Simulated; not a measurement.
# Au2Se4Cs2, a composed functional: a self-consistent calculation at fixed positions

Program: an electronic-structure code (development build), plane waves with its own PAW datasets. The cell is a known structure type with other elements put in, at an estimated volume, with no exact symmetry. It was generated, and needn't be a real material.

## Input

Lengths are in Å, energies in eV and positions fractional. Keys for the starting density, mixing and convergence are left out.

```yaml
crystal:
  lattice:
    - [8.09208467, -0.00527435, -0.00679905]
    - [-0.00527435, 8.09079338, 0.00500988]
    - [-0.00323674, 0.00238523, 3.8515997]
  atoms:
    - { symbol: Au, position: [0.510241, 0.99945, 0.001563] }
    - { symbol: Au, position: [0.965474, 0.484624, 0.026152] }
    - { symbol: Se, position: [0.351427, 0.214759, 0.503108] }
    - { symbol: Se, position: [0.857971, 0.375943, 0.533263] }
    - { symbol: Se, position: [0.679642, 0.850545, 0.446847] }
    - { symbol: Se, position: [0.230906, 0.657114, 0.433336] }
    - { symbol: Cs, position: [0.040226, 0.029027, 0.063527] }
    - { symbol: Cs, position: [0.494132, 0.529605, 0.921414] }
kpoints:
  mp_grid: { grid: [3, 3, 5], shift: [0.0, 0.0, 0.5] }
magnetization:
  spin_polarized: false
scf:
  occupations: { method: gaussian, width: 0.0736 }
  lower_state_search: "off"
hamiltonian:
  pseudopotentials: { kind: paw }
  xc: { exchange: r2scan, correlation: pbesol }
basis:
  ecutwfc: 500
```

## Result

- Free energy: -59684.4377 eV per cell, -7460.5547 eV per atom (its zero depends on the PAW datasets)
- Energy extrapolated to zero smearing: -59684.4274 eV per cell
- Valence electrons: 120
- k-points at the start of the run: 23
- Spin: not polarised

Electrons near each atom are the smooth valence density's integral over a sphere (radii in Å: Au 1.40, Se 1.40, Cs 1.40). The spheres may overlap, only waves up to 11 Å⁻¹ are summed, and the values aren't ionic charges.

| Atom | Electrons |
|---|---|
| Au 1 | 17.61 |
| Au 2 | 17.96 |
| Se 3 | 14.84 |
| Se 4 | 15.36 |
| Se 5 | 14.91 |
| Se 6 | 14.85 |
| Cs 7 | 6.72 |
| Cs 8 | 6.77 |

Long-wave Fourier components of the smooth valence density, as its integral over the cell times exp(-iG·r), in electrons:

| h k l | d, Å | Re | Im |
|---|---|---|---|
| 1 0 0 | 8.092 | -4.86 | 0.97 |
| 0 1 0 | 8.091 | -6.75 | -2.15 |
| 1 -1 0 | 5.725 | -30.8 | 6.59 |
| 1 1 0 | 5.718 | -34.5 | -4.17 |
| 2 0 0 | 4.046 | 9.08 | 13.9 |
| 0 2 0 | 4.045 | 16.9 | 7.06 |
| 0 0 1 | 3.852 | -12.4 | -8.41 |
| 2 -1 0 | 3.621 | -26.0 | -7.52 |
| 1 -2 0 | 3.620 | 42.9 | 6.09 |
| 2 1 0 | 3.617 | 33.4 | -31.2 |
| 1 2 0 | 3.616 | -29.2 | 19.9 |
| 1 0 -1 | 3.480 | 5.72 | 6.46 |
| 0 1 1 | 3.479 | 13.7 | -2.13 |
| 0 1 -1 | 3.476 | -2.94 | 3.11 |

This state isn't known to be the ground state.
